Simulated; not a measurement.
# Pr4Pd4Sn4, r2SCAN: a self-consistent calculation at fixed positions

Program: an electronic-structure code (development build), plane waves with its own PAW datasets. The cell is strained, with displaced atoms. It was generated, and needn't be a real material.

## Input

Lengths are in Å, energies in eV and positions fractional. Keys for the starting density, mixing and convergence are left out.

```yaml
crystal:
  lattice:
    - [7.436078, -0.046035, 0.014036]
    - [-0.028822, 4.725673, 0.104513]
    - [0.014982, 0.178185, 8.01105]
  atoms:
    - { symbol: Pr, position: [0.999173, 0.255989, 0.705875] }
    - { symbol: Pr, position: [0.495251, 0.747213, 0.201182] }
    - { symbol: Pr, position: [0.513282, 0.275067, 0.793695] }
    - { symbol: Pr, position: [0.009777, 0.745916, 0.312426] }
    - { symbol: Pd, position: [0.194172, 0.26757, 0.085067] }
    - { symbol: Pd, position: [0.297259, 0.757434, 0.59665] }
    - { symbol: Pd, position: [0.687219, 0.223973, 0.409235] }
    - { symbol: Pd, position: [0.799182, 0.743891, 0.913761] }
    - { symbol: Sn, position: [0.297976, 0.244959, 0.40402] }
    - { symbol: Sn, position: [0.208348, 0.780681, 0.909709] }
    - { symbol: Sn, position: [0.789081, 0.249584, 0.098679] }
    - { symbol: Sn, position: [0.69525, 0.785582, 0.600998] }
kpoints:
  mp_grid: { grid: [3, 4, 3], shift: [0.5, 0.0, 0.0] }
magnetization:
  spin_polarized: false
scf:
  occupations: { method: fermi_dirac }
  lower_state_search: standard
hamiltonian:
  pseudopotentials: { kind: paw }
  xc: r2scan
basis:
  ecutwfc: 500
```

## Result

- Free energy: -79897.4290 eV per cell, -6658.1191 eV per atom (its zero depends on the PAW datasets)
- Energy extrapolated to zero smearing: -79896.7982 eV per cell
- Valence electrons: 180
- k-points at the start of the run: 19
- Spin: not polarised

Electrons near each atom are the smooth valence density's integral over a sphere (radii in Å: Pr 1.40, Pd 1.40, Sn 1.40). The spheres may overlap, only waves up to 11 Å⁻¹ are summed, and the values aren't ionic charges.

| Atom | Electrons |
|---|---|
| Pr 1 | 10.36 |
| Pr 2 | 10.37 |
| Pr 3 | 10.38 |
| Pr 4 | 10.35 |
| Pd 5 | 17.34 |
| Pd 6 | 17.37 |
| Pd 7 | 17.41 |
| Pd 8 | 17.35 |
| Sn 9 | 12.44 |
| Sn 10 | 12.44 |
| Sn 11 | 12.43 |
| Sn 12 | 12.49 |

Long-wave Fourier components of the smooth valence density, as its integral over the cell times exp(-iG·r), in electrons:

| h k l | d, Å | Re | Im |
|---|---|---|---|
| 0 0 1 | 8.005 | 0.35 | 0.93 |
| 1 0 0 | 7.436 | -2.15 | -0.48 |
| 1 0 1 | 5.459 | 15.8 | 0.92 |
| 1 0 -1 | 5.437 | 17.2 | 0.35 |
| 0 1 0 | 4.722 | 3.73 | -0.12 |
| 0 1 1 | 4.148 | -28.3 | 0.79 |
| 1 -1 0 | 4.009 | -2.79 | 1.97 |
| 0 0 2 | 4.003 | 13.2 | 0.07 |
| 0 1 -1 | 3.990 | 18.4 | -0.58 |
| 1 1 0 | 3.964 | 0.38 | 2.64 |
| 2 0 0 | 3.718 | -45.6 | -5.48 |
| 1 -1 -1 | 3.636 | 13.5 | -2.43 |
| 1 1 1 | 3.609 | -7.46 | -4.22 |
| 1 -1 1 | 3.535 | 15.1 | 0.17 |

This state isn't known to be the ground state.
